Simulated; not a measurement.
# V2Ta2N2, HSE06: a self-consistent calculation at fixed positions

Program: an electronic-structure code (development build), plane waves with its own PAW datasets. The cell is a known structure type with other elements put in, at an estimated volume. It was generated, and needn't be a real material.

## Input

Lengths are in Å, energies in eV and positions fractional. Keys for the starting density, mixing and convergence are left out.

```yaml
crystal:
  lattice:
    - [3.046878, 0.0, 0.0]
    - [0.0, 3.046878, 0.0]
    - [0.0, 0.0, 7.713615]
  atoms:
    - { symbol: V, position: [0.0, 0.5, 0.9], spin: 2.0 }
    - { symbol: V, position: [0.5, 0.0, 0.1], spin: 2.0 }
    - { symbol: Ta, position: [0.0, 0.5, 0.335] }
    - { symbol: Ta, position: [0.5, 0.0, 0.665] }
    - { symbol: "N", position: [0.0, 0.5, 0.617] }
    - { symbol: "N", position: [0.5, 0.0, 0.383] }
kpoints:
  mp_grid: { grid: [6, 6, 3], shift: [0, 0, 0] }
magnetization:
  spin_polarized: true
scf:
  occupations: { method: fermi_dirac }
hamiltonian:
  pseudopotentials: { kind: paw }
  xc: hse06
basis:
  ecutwfc: 420
```

## Result

- Free energy: -26460.5538 eV per cell, -4410.0923 eV per atom (its zero depends on the PAW datasets)
- Energy extrapolated to zero smearing: -26460.5216 eV per cell
- Valence electrons: 62
- k-points at the start of the run: 20
- Spin: collinear
- Total spin moment of the cell: about 0.0 μB

Electrons near each atom are the smooth valence density's integral over a sphere (radii in Å: V 1.40, Ta 1.40, N 1.02). The spheres may overlap, only waves up to 11 Å⁻¹ are summed, and the values aren't ionic charges. The spin moments are the program's own, from other spheres that don't overlap.

| Atom | Electrons | Spin moment, μB |
|---|---|---|
| V 1 | 12.42 | 1.32 |
| V 2 | 12.42 | -1.32 |
| Ta 3 | 11.51 | 0.01 |
| Ta 4 | 11.51 | -0.01 |
| N 5 | 5.15 | 0.00 |
| N 6 | 5.15 | 0.00 |

Long-wave Fourier components of the smooth valence density, as its integral over the cell times exp(-iG·r), in electrons:

| h k l | d, Å | Re | Im |
|---|---|---|---|
| 0 0 1 | 7.714 | 0.86 | 0.00 |
| 0 0 2 | 3.857 | -1.21 | 0.00 |
| 0 1 1 | 2.834 | 0.00 | -3.19 |
| 0 1 -1 | 2.834 | 0.00 | 3.19 |
| 1 0 1 | 2.834 | 0.00 | 3.19 |
| 1 0 -1 | 2.834 | 0.00 | -3.19 |
| 0 0 3 | 2.571 | 9.32 | 0.00 |
| 0 1 2 | 2.391 | 0.00 | -15.9 |
| 0 1 -2 | 2.391 | 0.00 | 15.9 |
| 1 0 2 | 2.391 | 0.00 | 15.9 |
| 1 0 -2 | 2.391 | 0.00 | -15.9 |
| 1 1 0 | 2.155 | -24.9 | 0.00 |
| 1 -1 0 | 2.155 | -24.9 | 0.00 |
| 1 1 1 | 2.075 | -2.38 | 0.00 |

This state isn't known to be the ground state. A hybrid can settle in a wrong state on a partly filled d or f shell, so these values are doubtful.
